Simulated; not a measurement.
# O4BrGdBi2, r2SCAN: a self-consistent calculation at fixed positions

Program: an electronic-structure code (development build), plane waves with its own PAW datasets. The cell matches entry 1526516 of the Crystallography Open Database, at 1.037 times its volume per atom.

## Input

Lengths are in Å, energies in eV and positions fractional. Keys for the starting density, mixing and convergence are left out.

```yaml
crystal:
  lattice:
    - [3.943562, 0.0, 0.0]
    - [0.0, 3.943562, 0.0]
    - [0.0, 0.0, 9.284447]
  atoms:
    - { symbol: O, position: [0.5, 0.0, 0.847] }
    - { symbol: O, position: [0.0, 0.5, 0.847] }
    - { symbol: O, position: [0.5, 0.0, 0.153] }
    - { symbol: O, position: [0.0, 0.5, 0.153] }
    - { symbol: Br, position: [0.0, 0.0, 0.5] }
    - { symbol: Gd, position: [0.0, 0.0, 0.0] }
    - { symbol: Bi, position: [0.5, 0.5, 0.7265] }
    - { symbol: Bi, position: [0.5, 0.5, 0.2735] }
kpoints:
  mp_grid: { grid: [5, 5, 2], shift: [0.5, 0.5, 0.0] }
magnetization:
  spin_polarized: false
scf:
  occupations: { method: fermi_dirac, width: 0.0471 }
  lower_state_search: standard
hamiltonian:
  pseudopotentials: { kind: paw }
  xc: r2scan
basis:
  ecutwfc: 500
```

## Result

- Free energy: -39233.3760 eV per cell, -4904.1720 eV per atom (its zero depends on the PAW datasets)
- Energy extrapolated to zero smearing: -39233.3456 eV per cell
- Valence electrons: 79
- k-points at the start of the run: 26 (the crystal's symmetry wasn't imposed)
- Spin: not polarised

Electrons near each atom are the smooth valence density's integral over a sphere (radii in Å: O 0.95, Br 1.40, Gd 1.40, Bi 1.40). The spheres may overlap, only waves up to 11 Å⁻¹ are summed, and the values aren't ionic charges.

| Atom | Electrons |
|---|---|
| O 1 | 5.70 |
| O 2 | 5.69 |
| O 3 | 5.70 |
| O 4 | 5.69 |
| Br 5 | 6.09 |
| Gd 6 | 15.73 |
| Bi 7 | 12.64 |
| Bi 8 | 12.64 |

Long-wave Fourier components of the smooth valence density, as its integral over the cell times exp(-iG·r), in electrons:

| h k l | d, Å | Re | Im |
|---|---|---|---|
| 0 0 1 | 9.284 | 19.7 | 0.00 |
| 0 0 2 | 4.642 | -9.69 | 0.00 |
| 0 1 0 | 3.944 | -2.67 | 0.00 |
| 1 0 0 | 3.944 | -2.69 | 0.00 |
| 0 1 1 | 3.630 | 11.1 | 0.00 |
| 0 1 -1 | 3.630 | 11.1 | 0.00 |
| 1 0 1 | 3.630 | 11.0 | 0.00 |
| 1 0 -1 | 3.630 | 11.0 | 0.00 |
| 0 0 3 | 3.095 | -3.25 | 0.00 |
| 0 1 2 | 3.006 | 28.4 | 0.00 |
| 0 1 -2 | 3.006 | 28.4 | 0.00 |
| 1 0 2 | 3.006 | 28.4 | 0.00 |
| 1 0 -2 | 3.006 | 28.4 | 0.00 |
| 1 1 0 | 2.788 | 9.43 | 0.00 |

This state isn't known to be the ground state.
